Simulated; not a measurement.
# Te6Cr2Si2, PBE: a self-consistent calculation at fixed positions

Program: an electronic-structure code (development build), plane waves with its own PAW datasets. The cell is a crystal's, with a point defect. It was generated, and needn't be a real material.

## Input

Lengths are in Å, energies in eV and positions fractional. Keys for the starting density, mixing and convergence are left out.

```yaml
crystal:
  lattice:
    - [6.951001, 0.159254, 0.200875]
    - [-3.337582, 5.771142, -0.255809]
    - [-3.228487, 1.691074, 6.421592]
  atoms:
    - { symbol: Te, position: [0.910329, 0.743036, 0.728937] }
    - { symbol: Te, position: [0.283593, 0.419848, 0.741749] }
    - { symbol: Te, position: [0.548958, 0.092379, 0.752395] }
    - { symbol: Te, position: [0.098735, 0.297554, 0.262534] }
    - { symbol: Te, position: [0.751219, 0.572333, 0.246991] }
    - { symbol: Te, position: [0.471895, 0.902953, 0.282361] }
    - { symbol: Cr, position: [0.304577, 0.697404, 0.979263] }
    - { symbol: Si, position: [0.686878, 0.311945, 0.016088] }
    - { symbol: Cr, position: [0.092415, 0.934867, 0.1866] }
    - { symbol: Si, position: [0.959414, 0.074908, 0.835981] }
kpoints:
  mp_grid: { grid: [3, 3, 3], shift: [0.5, 0.5, 0.0] }
magnetization:
  spin_polarized: false
scf:
  occupations: { method: fermi_dirac }
  lower_state_search: "off"
hamiltonian:
  pseudopotentials: { kind: paw }
  xc: pbe
basis:
  ecutwfc: 420
```

## Result

- Free energy: -49903.9318 eV per cell, -4990.3932 eV per atom (its zero depends on the PAW datasets)
- Energy extrapolated to zero smearing: -49903.7242 eV per cell
- Valence electrons: 132
- k-points at the start of the run: 14
- Spin: not polarised

Electrons near each atom are the smooth valence density's integral over a sphere (radii in Å: Te 1.40, Cr 1.40, Si 1.40). The spheres may overlap, only waves up to 11 Å⁻¹ are summed, and the values aren't ionic charges.

| Atom | Electrons |
|---|---|
| Te 1 | 14.14 |
| Te 2 | 14.12 |
| Te 3 | 14.16 |
| Te 4 | 14.10 |
| Te 5 | 14.12 |
| Te 6 | 14.17 |
| Cr 7 | 13.11 |
| Si 8 | 3.24 |
| Cr 9 | 13.40 |
| Si 10 | 3.51 |

Long-wave Fourier components of the smooth valence density, as its integral over the cell times exp(-iG·r), in electrons:

| h k l | d, Å | Re | Im |
|---|---|---|---|
| 0 0 1 | 6.558 | 16.1 | -7.62 |
| 1 0 0 | 5.864 | 1.35 | -13.8 |
| 0 1 0 | 5.685 | 2.59 | 13.1 |
| 1 -1 -1 | 5.480 | -5.92 | 2.38 |
| 1 -1 0 | 5.206 | -2.24 | -1.56 |
| 1 0 -1 | 5.125 | 0.26 | -0.12 |
| 0 1 1 | 4.902 | 4.17 | 3.63 |
| 1 0 1 | 3.875 | 0.58 | -18.8 |
| 0 1 -1 | 3.870 | -4.55 | 12.8 |
| 1 -1 -2 | 3.622 | 0.08 | 21.0 |
| 1 1 0 | 3.468 | -13.0 | 1.51 |
| 2 -1 -1 | 3.468 | -3.99 | 2.91 |
| 1 -1 1 | 3.390 | -6.31 | -0.37 |
| 1 -2 -1 | 3.326 | -6.42 | 2.88 |

This state isn't known to be the ground state.
